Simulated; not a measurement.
# O3Cu2Sr, r2SCAN +U: a self-consistent calculation at fixed positions

Program: an electronic-structure code (development build), plane waves with its own PAW datasets. The cell matches entry 4124613 of the Crystallography Open Database, at 1.001 times its volume per atom.

## Input

Lengths are in Å, energies in eV and positions fractional. Keys for the starting density, mixing and convergence are left out.

```yaml
crystal:
  lattice:
    - [1.96634251, 5.78348684, 0.0]
    - [1.96634251, -5.78348684, 0.0]
    - [0.0, 0.0, -3.49383047]
  atoms:
    - { symbol: O, position: [0.5, 0.5, 0.0] }
    - { symbol: Cu, position: [0.3342, 0.6658, 0.0], spin: 1.0 }
    - { symbol: Cu, position: [0.6658, 0.3342, 0.0], spin: -1.0 }
    - { symbol: O, position: [0.1699, 0.8301, 0.0] }
    - { symbol: O, position: [0.8301, 0.1699, 0.0] }
    - { symbol: Sr, position: [0.0, 0.0, 0.5] }
kpoints:
  mp_grid: { grid: [5, 5, 5], shift: [0.0, 0.0, 0.0] }
magnetization:
  spin_polarized: true
scf:
  occupations: { method: fermi_dirac }
hamiltonian:
  pseudopotentials: { kind: paw }
  xc: r2scan
  hubbard:
    projectors: all-electron-ortho-atomic
    sites: [{ species: Cu, l: d, u_eff: 4.47 }]
basis:
  ecutwfc: 500
```

## Result

- Free energy: -18522.9377 eV per cell, -3087.1563 eV per atom (its zero depends on the PAW datasets)
- Energy extrapolated to zero smearing: -18522.9350 eV per cell
- Valence electrons: 66
- k-points at the start of the run: 27
- Spin: collinear
- Total spin moment of the cell: about 0.0 μB

Electrons near each atom are the smooth valence density's integral over a sphere (radii in Å: O 0.95, Cu 1.40, Sr 1.40). The spheres may overlap, only waves up to 11 Å⁻¹ are summed, and the values aren't ionic charges. The spin moments are the program's own, from other spheres that don't overlap.

| Atom | Electrons | Spin moment, μB |
|---|---|---|
| O 1 | 5.74 | 0.00 |
| Cu 2 | 19.10 | 0.68 |
| Cu 3 | 19.10 | -0.68 |
| O 4 | 5.73 | -0.04 |
| O 5 | 5.73 | 0.04 |
| Sr 6 | 8.15 | 0.00 |

Long-wave Fourier components of the smooth valence density, as its integral over the cell times exp(-iG·r), in electrons:

| h k l | d, Å | Re | Im |
|---|---|---|---|
| 1 -1 0 | 5.784 | -9.67 | 0.00 |
| 0 1 0 | 3.723 | -10.1 | 0.00 |
| 1 0 0 | 3.723 | -10.1 | 0.00 |
| 0 0 1 | 3.494 | 40.0 | 0.00 |
| 1 -1 1 | 2.990 | -19.0 | 0.00 |
| 1 -1 -1 | 2.990 | -19.0 | 0.00 |
| 2 -2 0 | 2.892 | -9.54 | 0.00 |
| 1 -2 0 | 2.753 | 19.0 | 0.00 |
| 2 -1 0 | 2.753 | 19.0 | 0.00 |
| 0 1 1 | 2.548 | -17.4 | 0.00 |
| 0 1 -1 | 2.548 | -17.4 | 0.00 |
| 1 0 1 | 2.548 | -17.4 | 0.00 |
| 1 0 -1 | 2.548 | -17.4 | 0.00 |
| 2 -2 1 | 2.228 | -15.2 | 0.00 |

This state isn't known to be the ground state.
